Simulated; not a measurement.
# Cu4La, a composed functional: a self-consistent calculation at fixed positions

Program: an electronic-structure code (development build), plane waves with its own PAW datasets. The cell is a known structure type with other elements put in, at an estimated volume. It was generated, and needn't be a real material.

## Input

Lengths are in Å, energies in eV and positions fractional. Keys for the starting density, mixing and convergence are left out.

```yaml
crystal:
  lattice:
    - [0.0, 0.0, 4.030634]
    - [3.212437, -3.212437, 2.015317]
    - [3.212437, 3.212437, -2.015317]
  atoms:
    - { symbol: Cu, position: [0.4, 0.8, 0.6] }
    - { symbol: Cu, position: [0.2, 0.4, 0.8] }
    - { symbol: Cu, position: [0.6, 0.2, 0.4] }
    - { symbol: Cu, position: [0.8, 0.6, 0.2] }
    - { symbol: La, position: [0.0, 0.0, 0.0] }
kpoints:
  mp_grid: { grid: [3, 3, 3], shift: [0, 0, 0] }
magnetization:
  spin_polarized: false
scf:
  occupations: { method: fermi_dirac }
hamiltonian:
  pseudopotentials: { kind: paw }
  xc: { preset: r2scan0, exx: 0.22 }
basis:
  ecutwfc: 500
```

## Result

The hybrid ran on the mesh above. Its free energy and density were then corrected to a 5×4×4 mesh, by adding the change that an r2SCAN run showed between the two meshes.

- Free energy: -32780.9853 eV per cell, -6556.1971 eV per atom (its zero depends on the PAW datasets)
- Valence electrons: 87
- k-points at the start of the run: 6
- Spin: not polarised

Electrons near each atom are the smooth valence density's integral over a sphere (radii in Å: Cu 1.40, La 1.40). The spheres may overlap, only waves up to 11 Å⁻¹ are summed, and the values aren't ionic charges.

| Atom | Electrons |
|---|---|
| Cu 1 | 18.33 |
| Cu 2 | 18.33 |
| Cu 3 | 18.33 |
| Cu 4 | 18.33 |
| La 5 | 8.18 |

Long-wave Fourier components of the smooth valence density, as the integral over the cell of the density times exp(-iG·r), in electrons:

| h k l | d, Å | Re | Im |
|---|---|---|---|
| 0 0 1 | 4.543 | -10.0 | 0.00 |
| 0 1 0 | 4.543 | -10.0 | 0.00 |
| 1 0 0 | 3.414 | -10.7 | 0.00 |
| 1 0 -1 | 3.414 | -10.7 | 0.00 |
| 1 1 0 | 3.414 | -10.7 | 0.00 |
| 1 1 -1 | 3.414 | -10.7 | 0.00 |
| 0 1 1 | 3.212 | -10.7 | 0.00 |
| 0 1 -1 | 3.212 | -10.7 | 0.00 |
| 1 0 1 | 2.340 | 53.4 | 0.00 |
| 1 0 -2 | 2.340 | -10.4 | 0.00 |
| 1 1 1 | 2.340 | -10.4 | 0.00 |
| 1 1 -2 | 2.340 | 53.4 | 0.00 |
| 1 2 0 | 2.340 | 53.4 | 0.00 |
| 1 2 -1 | 2.340 | -10.4 | 0.00 |

This state isn't known to be the ground state.
